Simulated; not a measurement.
# Zn2Ag2F6, LDA: a self-consistent calculation at fixed positions

Program: an electronic-structure code (development build), plane waves with its own PAW datasets. The cell is strained, with displaced atoms. It was generated, and needn't be a real material.

## Input

Lengths are in Å, energies in eV and positions fractional. Keys for the starting density, mixing and convergence are left out.

```yaml
crystal:
  lattice:
    - [7.744076, 0.006958, -0.010544]
    - [0.003479, 3.844929, -0.043395]
    - [-0.005272, -0.043395, 3.917605]
  atoms:
    - { symbol: Zn, position: [0.255091, 0.497544, 0.507452] }
    - { symbol: Zn, position: [0.749477, 0.502608, 0.493953] }
    - { symbol: Ag, position: [0.002862, 0.999926, 0.9896] }
    - { symbol: Ag, position: [0.507077, 0.015903, 0.968741] }
    - { symbol: F, position: [0.2526, 0.465034, 0.019112] }
    - { symbol: F, position: [0.752346, 0.513254, 0.9924] }
    - { symbol: F, position: [0.983257, 0.48415, 0.555423] }
    - { symbol: F, position: [0.517733, 0.512839, 0.523793] }
    - { symbol: F, position: [0.244639, 0.064739, 0.523052] }
    - { symbol: F, position: [0.727845, 0.975139, 0.478367] }
kpoints:
  mp_grid: { grid: [3, 5, 5], shift: [0.5, 0.5, 0.0] }
magnetization:
  spin_polarized: false
scf:
  occupations: { method: fermi_dirac }
  lower_state_search: "off"
hamiltonian:
  pseudopotentials: { kind: paw }
  xc: lda
total_charge: 2
basis:
  ecutwfc: 420
```

## Result

- Free energy: -26183.9860 eV per cell, -2618.3986 eV per atom (its zero depends on the PAW datasets)
- Energy extrapolated to zero smearing: -26183.7827 eV per cell
- Valence electrons: 102
- k-points at the start of the run: 38
- Spin: not polarised

Electrons near each atom are the smooth valence density's integral over a sphere (radii in Å: Zn 1.40, Ag 1.40, F 0.96). The spheres may overlap, only waves up to 11 Å⁻¹ are summed, and the values aren't ionic charges.

| Atom | Electrons |
|---|---|
| Zn 1 | 12.32 |
| Zn 2 | 12.65 |
| Ag 3 | 17.37 |
| Ag 4 | 17.39 |
| F 5 | 6.61 |
| F 6 | 6.62 |
| F 7 | 6.63 |
| F 8 | 6.65 |
| F 9 | 6.71 |
| F 10 | 6.64 |

Long-wave Fourier components of the smooth valence density, as its integral over the cell times exp(-iG·r), in electrons:

| h k l | d, Å | Re | Im |
|---|---|---|---|
| 1 0 0 | 7.744 | -1.09 | 1.88 |
| 0 0 1 | 3.917 | -1.36 | 6.47 |
| 2 0 0 | 3.872 | -1.69 | -3.04 |
| 0 1 0 | 3.844 | -2.03 | -3.82 |
| 1 0 -1 | 3.499 | 0.46 | -0.24 |
| 1 0 1 | 3.491 | 2.42 | -1.31 |
| 1 1 0 | 3.446 | -5.35 | -0.49 |
| 1 -1 0 | 3.441 | 4.95 | -0.81 |
| 0 1 -1 | 2.775 | 28.6 | -1.37 |
| 2 0 -1 | 2.757 | 29.2 | -5.50 |
| 2 0 1 | 2.750 | 28.9 | 6.04 |
| 2 1 0 | 2.730 | 29.7 | -3.17 |
| 2 -1 0 | 2.726 | 29.3 | -4.57 |
| 0 1 1 | 2.713 | 29.4 | 0.30 |

This state isn't known to be the ground state.
